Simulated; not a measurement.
# CoF6Cs2Tl, PBE +U: a self-consistent calculation at fixed positions

Program: an electronic-structure code (development build), plane waves with its own PAW datasets. The cell is a known structure type with other elements put in, at an estimated volume. It was generated, and needn't be a real material.

## Input

Lengths are in Å, energies in eV and positions fractional. Keys for the starting density, mixing and convergence are left out.

```yaml
crystal:
  lattice:
    - [0.0, 4.625616, 4.625616]
    - [4.625616, 0.0, 4.625616]
    - [4.625616, 4.625616, 0.0]
  atoms:
    - { symbol: Co, position: [0.0, 0.0, 0.0], spin: 3.0 }
    - { symbol: F, position: [0.79, 0.21, 0.21] }
    - { symbol: F, position: [0.21, 0.79, 0.21] }
    - { symbol: F, position: [0.21, 0.79, 0.79] }
    - { symbol: F, position: [0.79, 0.21, 0.79] }
    - { symbol: F, position: [0.21, 0.21, 0.79] }
    - { symbol: F, position: [0.79, 0.79, 0.21] }
    - { symbol: Cs, position: [0.25, 0.25, 0.25] }
    - { symbol: Cs, position: [0.75, 0.75, 0.75] }
    - { symbol: Tl, position: [0.5, 0.5, 0.5] }
kpoints:
  mp_grid: { grid: [4, 4, 4], shift: [0.0, 0.0, 0.0] }
magnetization:
  spin_polarized: true
scf:
  occupations: { method: fermi_dirac }
hamiltonian:
  pseudopotentials: { kind: paw }
  xc: pbe
  hubbard:
    sites: [{ species: Co, l: d, u_eff: 4.27 }]
    projectors: all-electron-ortho-atomic
basis:
  ecutwfc: 420
```

## Result

- Free energy: -32766.2882 eV per cell, -3276.6288 eV per atom (its zero depends on the PAW datasets)
- Energy extrapolated to zero smearing: -32766.2874 eV per cell
- Valence electrons: 90
- k-points at the start of the run: 36 (the crystal's symmetry wasn't imposed)
- Spin: collinear
- Total spin moment of the cell: about 4.0 μB

Electrons near each atom are the smooth valence density's integral over a sphere (radii in Å: Co 1.39, F 0.96, Cs 1.40, Tl 1.40). The spheres may overlap, only waves up to 11 Å⁻¹ are summed, and the values aren't ionic charges. The spin moments are the program's own, from other spheres that don't overlap.

| Atom | Electrons | Spin moment, μB |
|---|---|---|
| Co 1 | 16.90 | 3.08 |
| F 2 | 6.69 | 0.11 |
| F 3 | 6.69 | 0.11 |
| F 4 | 6.69 | 0.11 |
| F 5 | 6.69 | 0.11 |
| F 6 | 6.69 | 0.09 |
| F 7 | 6.69 | 0.09 |
| Cs 8 | 6.66 | 0.00 |
| Cs 9 | 6.66 | 0.00 |
| Tl 10 | 11.12 | 0.02 |

Eigenvalues of the Hubbard occupation matrices (spin up; spin down):

- Co 1 3d: 0.99 0.99 1.00 1.00 1.00; 0.10 0.10 0.27 0.31 1.00

Long-wave Fourier components of the smooth valence density, as its integral over the cell times exp(-iG·r), in electrons:

| h k l | d, Å | Re | Im |
|---|---|---|---|
| 0 0 1 | 5.341 | 14.4 | 0.00 |
| 0 1 0 | 5.341 | 14.4 | 0.00 |
| 1 0 0 | 5.341 | 14.4 | 0.00 |
| 1 1 1 | 5.341 | 14.4 | 0.00 |
| 0 1 1 | 4.626 | 27.5 | 0.00 |
| 1 0 1 | 4.626 | 27.5 | 0.00 |
| 1 1 0 | 4.626 | 27.4 | 0.00 |
| 0 1 -1 | 3.271 | 18.6 | 0.00 |
| 1 0 -1 | 3.271 | 18.6 | 0.00 |
| 1 1 2 | 3.271 | 18.5 | 0.00 |
| 1 -1 0 | 3.271 | 18.7 | 0.00 |
| 1 2 1 | 3.271 | 18.6 | 0.00 |
| 2 1 1 | 3.271 | 18.6 | 0.00 |
| 0 1 2 | 2.789 | 3.32 | 0.00 |

This state isn't known to be the ground state.
